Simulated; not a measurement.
# Mg4Ni3CoGe4, revPBE: a self-consistent calculation at fixed positions

Program: an electronic-structure code (development build), plane waves with its own PAW datasets. The cell is a crystal's, with a point defect. It was generated, and needn't be a real material.

## Input

Lengths are in Å, energies in eV and positions fractional. Keys for the starting density, mixing and convergence are left out.

```yaml
crystal:
  lattice:
    - [6.593405, -0.01613, -0.00947]
    - [-0.010144, 4.148338, -0.009969]
    - [-0.010155, -0.016998, 7.060032]
  atoms:
    - { symbol: Mg, position: [0.001275, 0.21644, 0.670208] }
    - { symbol: Mg, position: [0.506269, 0.731261, 0.166806] }
    - { symbol: Mg, position: [0.47934, 0.260941, 0.811002] }
    - { symbol: Mg, position: [0.995836, 0.75167, 0.303178] }
    - { symbol: Ni, position: [0.325211, 0.239191, 0.44312] }
    - { symbol: Ni, position: [0.142195, 0.719886, 0.936037] }
    - { symbol: Ni, position: [0.850783, 0.27115, 0.048879] }
    - { symbol: Co, position: [0.655081, 0.754698, 0.557349] }
    - { symbol: Ge, position: [0.205509, 0.254812, 0.115339] }
    - { symbol: Ge, position: [0.287415, 0.755217, 0.615254] }
    - { symbol: Ge, position: [0.699772, 0.229292, 0.369831] }
    - { symbol: Ge, position: [0.761948, 0.72931, 0.883568] }
kpoints:
  mp_grid: { grid: [3, 4, 3], shift: [0.0, 0.5, 0.5] }
magnetization:
  spin_polarized: false
scf:
  occupations: { method: fermi_dirac }
  lower_state_search: "off"
hamiltonian:
  pseudopotentials: { kind: paw }
  xc: revpbe
basis:
  ecutwfc: 420
```

## Result

- Free energy: -47562.7093 eV per cell, -3963.5591 eV per atom (its zero depends on the PAW datasets)
- Energy extrapolated to zero smearing: -47562.6240 eV per cell
- Valence electrons: 167
- k-points at the start of the run: 18
- Spin: not polarised

Electrons near each atom are the smooth valence density's integral over a sphere (radii in Å: Mg 1.40, Ni 1.38, Co 1.39, Ge 1.40). The spheres may overlap, only waves up to 11 Å⁻¹ are summed, and the values aren't ionic charges.

| Atom | Electrons |
|---|---|
| Mg 1 | 8.92 |
| Mg 2 | 8.98 |
| Mg 3 | 8.97 |
| Mg 4 | 8.92 |
| Ni 5 | 17.75 |
| Ni 6 | 17.71 |
| Ni 7 | 17.78 |
| Co 8 | 16.72 |
| Ge 9 | 13.15 |
| Ge 10 | 13.15 |
| Ge 11 | 13.07 |
| Ge 12 | 13.16 |

Long-wave Fourier components of the smooth valence density, as its integral over the cell times exp(-iG·r), in electrons:

| h k l | d, Å | Re | Im |
|---|---|---|---|
| 0 0 1 | 7.060 | 2.31 | 0.36 |
| 1 0 0 | 6.593 | 1.60 | -1.91 |
| 1 0 -1 | 4.826 | 25.1 | 4.59 |
| 1 0 1 | 4.812 | 27.9 | 2.36 |
| 0 1 0 | 4.148 | -3.19 | -0.96 |
| 0 1 -1 | 3.584 | 11.8 | 2.06 |
| 0 1 1 | 3.569 | -31.1 | 0.94 |
| 0 0 2 | 3.530 | 27.1 | -0.27 |
| 1 -1 0 | 3.519 | 2.15 | 1.74 |
| 1 1 0 | 3.503 | -4.45 | -1.82 |
| 2 0 0 | 3.297 | -27.5 | -4.81 |
| 1 -1 1 | 3.153 | -15.7 | 1.17 |
| 1 -1 -1 | 3.146 | -15.3 | -0.37 |
| 1 1 -1 | 3.145 | 10.7 | -2.34 |

This state isn't known to be the ground state.
